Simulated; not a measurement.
# LuZnF3, PBE: a self-consistent calculation at fixed positions

Program: an electronic-structure code (development build), plane waves with its own PAW datasets. The cell is a known structure type with other elements put in, at an estimated volume. It was generated, and needn't be a real material.

## Input

Lengths are in Å, energies in eV and positions fractional. Keys for the starting density, mixing and convergence are left out.

```yaml
crystal:
  lattice:
    - [3.866144, 0.0, 0.0]
    - [0.0, 3.866144, 0.0]
    - [0.0, 0.0, 3.866144]
  atoms:
    - { symbol: Lu, position: [0.0, 0.0, 0.0] }
    - { symbol: Zn, position: [0.5, 0.5, 0.5] }
    - { symbol: F, position: [0.5, 0.5, 0.0] }
    - { symbol: F, position: [0.0, 0.5, 0.5] }
    - { symbol: F, position: [0.5, 0.0, 0.5] }
kpoints:
  mp_grid: { grid: [5, 5, 5], shift: [0.0, 0.0, 0.0] }
magnetization:
  spin_polarized: false
scf:
  occupations: { method: fermi_dirac, width: 0.0599 }
  lower_state_search: "off"
hamiltonian:
  pseudopotentials: { kind: paw }
  xc: pbe
basis:
  ecutwfc: 420
```

## Result

- Free energy: -20475.6622 eV per cell, -4095.1324 eV per atom (its zero depends on the PAW datasets)
- Energy extrapolated to zero smearing: -20475.6481 eV per cell
- Valence electrons: 58
- k-points at the start of the run: 10
- Spin: not polarised

Electrons near each atom are the smooth valence density's integral over a sphere (radii in Å: Lu 1.40, Zn 1.40, F 0.96). The spheres may overlap, only waves up to 11 Å⁻¹ are summed, and the values aren't ionic charges.

| Atom | Electrons |
|---|---|
| Lu 1 | 22.75 |
| Zn 2 | 12.44 |
| F 3 | 6.78 |
| F 4 | 6.78 |
| F 5 | 6.78 |

Long-wave Fourier components of the smooth valence density, as its integral over the cell times exp(-iG·r), in electrons:

| h k l | d, Å | Re | Im |
|---|---|---|---|
| 0 0 1 | 3.866 | 4.03 | 0.00 |
| 0 1 0 | 3.866 | 4.03 | 0.00 |
| 1 0 0 | 3.866 | 4.03 | 0.00 |
| 0 1 1 | 2.734 | 19.0 | 0.00 |
| 0 1 -1 | 2.734 | 19.0 | 0.00 |
| 1 0 1 | 2.734 | 19.0 | 0.00 |
| 1 0 -1 | 2.734 | 19.0 | 0.00 |
| 1 1 0 | 2.734 | 19.0 | 0.00 |
| 1 -1 0 | 2.734 | 19.0 | 0.00 |
| 1 1 1 | 2.232 | 20.2 | 0.00 |
| 1 1 -1 | 2.232 | 20.2 | 0.00 |
| 1 -1 1 | 2.232 | 20.2 | 0.00 |
| 1 -1 -1 | 2.232 | 20.2 | 0.00 |
| 0 0 2 | 1.933 | 30.1 | 0.00 |

This state isn't known to be the ground state.
